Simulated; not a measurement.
# Be2Pd2, PBE with spin-orbit coupling: a self-consistent calculation at fixed positions

Program: an electronic-structure code (development build), plane waves with its own PAW datasets. The cell is strained, with displaced atoms. It was generated, and needn't be a real material.

## Input

Lengths are in Å, energies in eV and positions fractional. Keys for the starting density, mixing and convergence are left out.

```yaml
crystal:
  lattice:
    - [5.766092, -0.064093, 0.047415]
    - [-0.032046, 2.858892, 0.010019]
    - [0.023707, 0.010019, 2.921991]
  atoms:
    - { symbol: Be, position: [0.996098, 0.971075, 0.078584] }
    - { symbol: Be, position: [0.499981, 0.004224, 0.976523] }
    - { symbol: Pd, position: [0.201271, 0.548753, 0.532143] }
    - { symbol: Pd, position: [0.734765, 0.552774, 0.592961] }
kpoints:
  mp_grid: { grid: [3, 6, 6], shift: [0.0, 0.5, 0.0] }
magnetization:
  noncollinear: true
  spin_orbit: true
scf:
  occupations: { method: fermi_dirac }
hamiltonian:
  pseudopotentials: { kind: paw_fr }
  xc: pbe
basis:
  ecutwfc: 420
```

## Result

- Free energy: -14137.0757 eV per cell, -3534.2689 eV per atom (its zero depends on the PAW datasets)
- Energy extrapolated to zero smearing: -14137.0487 eV per cell
- Valence electrons: 40
- k-points at the start of the run: 54
- Spin: spinor wavefunctions, with every site's spin moment under 0.01 μB

Electrons near each atom are the smooth valence density's integral over a sphere (radii in Å: Be 1.31, Pd 1.40). The spheres may overlap, only waves up to 11 Å⁻¹ are summed, and the values aren't ionic charges.

| Atom | Electrons |
|---|---|
| Be 1 | 2.27 |
| Be 2 | 1.98 |
| Pd 3 | 17.49 |
| Pd 4 | 17.51 |

Long-wave Fourier components of the smooth valence density, as its integral over the cell times exp(-iG·r), in electrons:

| h k l | d, Å | Re | Im |
|---|---|---|---|
| 1 0 0 | 5.764 | 3.28 | 0.70 |
| 0 0 1 | 2.922 | -19.7 | 8.42 |
| 2 0 0 | 2.882 | -19.2 | -8.67 |
| 0 1 0 | 2.858 | -20.3 | 7.17 |
| 1 0 1 | 2.623 | -5.96 | 0.91 |
| 1 0 -1 | 2.589 | 1.46 | 1.25 |
| 1 -1 0 | 2.584 | -1.61 | -1.01 |
| 1 1 0 | 2.538 | -2.31 | 0.37 |
| 2 0 1 | 2.069 | 14.3 | 0.10 |
| 2 -1 0 | 2.053 | 11.3 | 9.83 |
| 0 1 1 | 2.051 | 11.4 | -9.74 |
| 0 1 -1 | 2.036 | 14.9 | 1.13 |
| 2 0 -1 | 2.035 | 10.6 | 10.7 |
| 2 1 0 | 2.007 | 14.4 | 1.20 |

This state isn't known to be the ground state.
